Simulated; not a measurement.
# OH2, a composed functional: a self-consistent calculation at fixed positions

Program: an electronic-structure code (development build), plane waves with its own PAW datasets. The system is an isolated atom, molecule or cluster in a periodic box.

## Input

Lengths are in Å, energies in eV and positions fractional. Keys for the starting density, mixing and convergence are left out.

```yaml
crystal:
  lattice:
    - [13.095764, 0.0, 0.0]
    - [0.0, 12.551362, 0.0]
    - [0.0, 0.0, 12.042502]
  atoms:
    - { symbol: O, position: [0.479914262, 0.468723204, 0.497236457] }
    - { symbol: H, position: [0.550762, 0.504797071, 0.511470717] }
    - { symbol: H, position: [0.449238, 0.531276796, 0.488529283] }
kpoints:
  mp_grid: { grid: [1, 1, 1], shift: [0.0, 0.0, 0.0] }
magnetization:
  spin_polarized: false
scf:
  occupations: { method: fixed }
  lower_state_search: "off"
hamiltonian:
  pseudopotentials: { kind: paw }
  xc:
    exchange: { pbe: { weight: 1.0, kappa: 0.856, mu: 0.1481 } }
    correlation: pbesol
basis:
  ecutwfc: 420
```

## Result

- Free energy: -594.1850 eV per cell, -198.0617 eV per atom (its zero depends on the PAW datasets)
- Valence electrons: 8
- k-points at the start of the run: 1
- Spin: not polarised

Electrons near each atom are the smooth valence density's integral over a sphere (radii in Å: O 0.95, H 0.66). The spheres may overlap, only waves up to 11 Å⁻¹ are summed, and the values aren't ionic charges.

| Atom | Electrons |
|---|---|
| O 1 | 5.95 |
| H 2 | 0.88 |
| H 3 | 1.30 |

Long-wave Fourier components of the smooth valence density, as its integral over the cell times exp(-iG·r), in electrons:

| h k l | d, Å | Re | Im |
|---|---|---|---|
| 1 0 0 | 13.096 | -7.73 | -0.81 |
| 0 1 0 | 12.551 | -7.68 | -1.11 |
| 0 0 1 | 12.043 | -7.78 | -0.11 |
| 1 1 0 | 9.062 | 7.30 | 1.86 |
| 1 -1 0 | 9.062 | 7.55 | -0.31 |
| 1 0 1 | 8.864 | 7.49 | 0.90 |
| 1 0 -1 | 8.864 | 7.55 | 0.68 |
| 0 1 1 | 8.690 | 7.46 | 1.19 |
| 0 1 -1 | 8.690 | 7.49 | 0.98 |
| 1 1 1 | 7.241 | -7.06 | -1.91 |
| 1 1 -1 | 7.241 | -7.15 | -1.70 |
| 1 -1 1 | 7.241 | -7.33 | 0.20 |
| 1 -1 -1 | 7.241 | -7.36 | 0.41 |
| 2 0 0 | 6.548 | 6.96 | 1.51 |

This state isn't known to be the ground state.
